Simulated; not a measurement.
# Yb4Ge2S10, PBE: a self-consistent calculation at fixed positions

Program: an electronic-structure code (development build), plane waves with its own PAW datasets. The cell is a known structure type with other elements put in, then strained and with its atoms displaced. It was generated, and needn't be a real material.

## Input

Lengths are in Å, energies in eV and positions fractional. Keys for the starting density, mixing and convergence are left out.

```yaml
crystal:
  lattice:
    - [7.728951, -0.111457, 0.03838]
    - [-0.159848, 10.799461, 0.152953]
    - [0.019369, 0.053822, 3.807641]
  atoms:
    - { symbol: Yb, position: [0.424595, 0.170126, 0.497773] }
    - { symbol: Yb, position: [0.560653, 0.826543, 0.511241] }
    - { symbol: Yb, position: [0.921849, 0.335466, 0.509213] }
    - { symbol: Yb, position: [0.071484, 0.668343, 0.512588] }
    - { symbol: Ge, position: [0.004674, 0.001423, 0.987155] }
    - { symbol: Ge, position: [0.497594, 0.493895, 0.973402] }
    - { symbol: S, position: [0.809154, 0.080223, 0.500056] }
    - { symbol: S, position: [0.193522, 0.929308, 0.506911] }
    - { symbol: S, position: [0.317715, 0.423344, 0.50559] }
    - { symbol: S, position: [0.699339, 0.576184, 0.505901] }
    - { symbol: S, position: [0.159374, 0.200115, 0.018293] }
    - { symbol: S, position: [0.846288, 0.793863, 0.012484] }
    - { symbol: S, position: [0.669892, 0.28723, 0.995916] }
    - { symbol: S, position: [0.352235, 0.709494, 0.017836] }
    - { symbol: S, position: [0.489323, 0.001168, 0.969587] }
    - { symbol: S, position: [0.999484, 0.495137, 0.036446] }
kpoints:
  mp_grid: { grid: [3, 2, 5], shift: [0.0, 0.5, 0.5] }
magnetization:
  spin_polarized: false
scf:
  occupations: { method: fermi_dirac }
  lower_state_search: "off"
hamiltonian:
  pseudopotentials: { kind: paw }
  xc: pbe
basis:
  ecutwfc: 420
```

## Result

- Free energy: -72807.7205 eV per cell, -4550.4825 eV per atom (its zero depends on the PAW datasets)
- Energy extrapolated to zero smearing: -72807.3232 eV per cell
- Valence electrons: 184
- k-points at the start of the run: 15
- Spin: not polarised

Electrons near each atom are the smooth valence density's integral over a sphere (radii in Å: Yb 1.40, Ge 1.40, S 1.32). The spheres may overlap, only waves up to 11 Å⁻¹ are summed, and the values aren't ionic charges.

| Atom | Electrons |
|---|---|
| Yb 1 | 22.00 |
| Yb 2 | 21.98 |
| Yb 3 | 22.04 |
| Yb 4 | 21.96 |
| Ge 5 | 12.77 |
| Ge 6 | 12.74 |
| S 7 | 5.21 |
| S 8 | 5.25 |
| S 9 | 5.28 |
| S 10 | 5.22 |
| S 11 | 5.33 |
| S 12 | 5.28 |
| S 13 | 5.32 |
| S 14 | 5.34 |
| S 15 | 5.34 |
| S 16 | 5.41 |

Long-wave Fourier components of the smooth valence density, as its integral over the cell times exp(-iG·r), in electrons:

| h k l | d, Å | Re | Im |
|---|---|---|---|
| 0 1 0 | 10.793 | -0.77 | -0.63 |
| 1 0 0 | 7.726 | -0.70 | -1.46 |
| 1 -1 0 | 6.372 | -14.7 | -2.32 |
| 1 1 0 | 6.197 | -12.0 | -3.06 |
| 0 2 0 | 5.396 | -15.5 | 0.14 |
| 1 -2 0 | 4.487 | 26.2 | 0.31 |
| 1 2 0 | 4.364 | -20.9 | -1.90 |
| 2 0 0 | 3.863 | 58.5 | 4.62 |
| 0 0 1 | 3.806 | -45.2 | 5.50 |
| 2 -1 0 | 3.671 | -41.2 | -4.54 |
| 0 1 1 | 3.622 | 0.11 | -1.13 |
| 2 1 0 | 3.604 | 41.3 | 3.22 |
| 0 3 0 | 3.598 | -0.39 | -4.58 |
| 0 1 -1 | 3.558 | 2.82 | -0.31 |

This state isn't known to be the ground state.
